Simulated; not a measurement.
# Pt5Sc, PBE: a self-consistent calculation at fixed positions

Program: an electronic-structure code (development build), plane waves with its own PAW datasets. The cell is a known structure type with other elements put in, then strained and with its atoms displaced. It was generated, and needn't be a real material.

## Input

Lengths are in Å, energies in eV and positions fractional. Keys for the starting density, mixing and convergence are left out.

```yaml
crystal:
  lattice:
    - [5.143016, 0.000668, -0.060536]
    - [-2.570929, 4.40458, 0.01161]
    - [-0.04941, -0.017584, 4.168725]
  atoms:
    - { symbol: Pt, position: [0.498325, 0.995628, 0.493987] }
    - { symbol: Pt, position: [0.500657, 0.503339, 0.493899] }
    - { symbol: Pt, position: [0.002432, 0.496091, 0.501344] }
    - { symbol: Sc, position: [0.000726, 0.015733, 0.995334] }
    - { symbol: Pt, position: [0.328188, 0.667865, 0.999513] }
    - { symbol: Pt, position: [0.66593, 0.324781, 0.001925] }
kpoints:
  mp_grid: { grid: [4, 4, 4], shift: [0.0, 0.5, 0.5] }
magnetization:
  spin_polarized: false
scf:
  occupations: { method: fermi_dirac }
  lower_state_search: "off"
hamiltonian:
  pseudopotentials: { kind: paw }
  xc: pbe
basis:
  ecutwfc: 420
```

## Result

- Free energy: -64752.2992 eV per cell, -10792.0499 eV per atom (its zero depends on the PAW datasets)
- Energy extrapolated to zero smearing: -64752.2190 eV per cell
- Valence electrons: 101
- k-points at the start of the run: 32
- Spin: not polarised

Electrons near each atom are the smooth valence density's integral over a sphere (radii in Å: Pt 1.40, Sc 1.40). The spheres may overlap, only waves up to 11 Å⁻¹ are summed, and the values aren't ionic charges.

| Atom | Electrons |
|---|---|
| Pt 1 | 17.59 |
| Pt 2 | 17.51 |
| Pt 3 | 17.56 |
| Sc 4 | 9.39 |
| Pt 5 | 17.49 |
| Pt 6 | 17.45 |

Long-wave Fourier components of the smooth valence density, as its integral over the cell times exp(-iG·r), in electrons:

| h k l | d, Å | Re | Im |
|---|---|---|---|
| 1 0 0 | 4.441 | -19.7 | -0.60 |
| 1 -1 0 | 4.441 | -21.1 | 1.89 |
| 0 1 0 | 4.405 | -19.3 | -0.79 |
| 0 0 1 | 4.168 | -5.68 | -0.81 |
| 1 0 -1 | 3.077 | 6.47 | -1.17 |
| 1 -1 -1 | 3.064 | 5.60 | -0.29 |
| 0 1 -1 | 3.040 | 6.97 | -1.29 |
| 1 -1 1 | 3.015 | 5.23 | 0.00 |
| 0 1 1 | 3.015 | 6.71 | -0.99 |
| 1 0 1 | 3.002 | 6.62 | 1.16 |
| 2 -1 0 | 2.571 | 14.4 | 1.07 |
| 1 1 0 | 2.550 | 14.2 | -0.46 |
| 1 -2 0 | 2.550 | 14.1 | 0.00 |
| 2 0 0 | 2.220 | 19.2 | -0.47 |

This state isn't known to be the ground state.
